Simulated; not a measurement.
# PbSe, r2SCAN: a self-consistent calculation at fixed positions

Program: an electronic-structure code (development build), plane waves with its own PAW datasets. The cell is a known structure type with other elements put in, at an estimated volume. It was generated, and needn't be a real material.

## Input

Lengths are in Å, energies in eV and positions fractional. Keys for the starting density, mixing and convergence are left out.

```yaml
crystal:
  lattice:
    - [0.0, 3.018033, 3.018033]
    - [3.018033, 0.0, 3.018033]
    - [3.018033, 3.018033, 0.0]
  atoms:
    - { symbol: Pb, position: [0.0, 0.0, 0.0] }
    - { symbol: Se, position: [0.5, 0.5, 0.5] }
kpoints:
  mp_grid: { grid: [5, 5, 5], shift: [0.0, 0.0, 0.0] }
magnetization:
  spin_polarized: false
scf:
  occupations: { method: fermi_dirac, width: 0.1402 }
  lower_state_search: "off"
hamiltonian:
  pseudopotentials: { kind: paw }
  xc: r2scan
basis:
  ecutwfc: 500
```

## Result

- Free energy: -17400.2948 eV per cell, -8700.1474 eV per atom (its zero depends on the PAW datasets)
- Energy extrapolated to zero smearing: -17400.2934 eV per cell
- Valence electrons: 30
- k-points at the start of the run: 10
- Spin: not polarised

Electrons near each atom are the smooth valence density's integral over a sphere (radii in Å: Pb 1.40, Se 1.40). The spheres may overlap, only waves up to 11 Å⁻¹ are summed, and the values aren't ionic charges.

| Atom | Electrons |
|---|---|
| Pb 1 | 11.88 |
| Se 2 | 15.05 |

Long-wave Fourier components of the smooth valence density, as its integral over the cell times exp(-iG·r), in electrons:

| h k l | d, Å | Re | Im |
|---|---|---|---|
| 0 0 1 | 3.485 | -3.39 | 0.00 |
| 0 1 0 | 3.485 | -3.39 | 0.00 |
| 1 0 0 | 3.485 | -3.39 | 0.00 |
| 1 1 1 | 3.485 | -3.39 | 0.00 |
| 0 1 1 | 3.018 | 18.5 | 0.00 |
| 1 0 1 | 3.018 | 18.5 | 0.00 |
| 1 1 0 | 3.018 | 18.5 | 0.00 |
| 0 1 -1 | 2.134 | 13.1 | 0.00 |
| 1 0 -1 | 2.134 | 13.1 | 0.00 |
| 1 1 2 | 2.134 | 13.1 | 0.00 |
| 1 2 1 | 2.134 | 13.1 | 0.00 |
| 1 -1 0 | 2.134 | 13.1 | 0.00 |
| 2 1 1 | 2.134 | 13.1 | 0.00 |
| 0 1 2 | 1.820 | -3.39 | 0.00 |

This state isn't known to be the ground state.
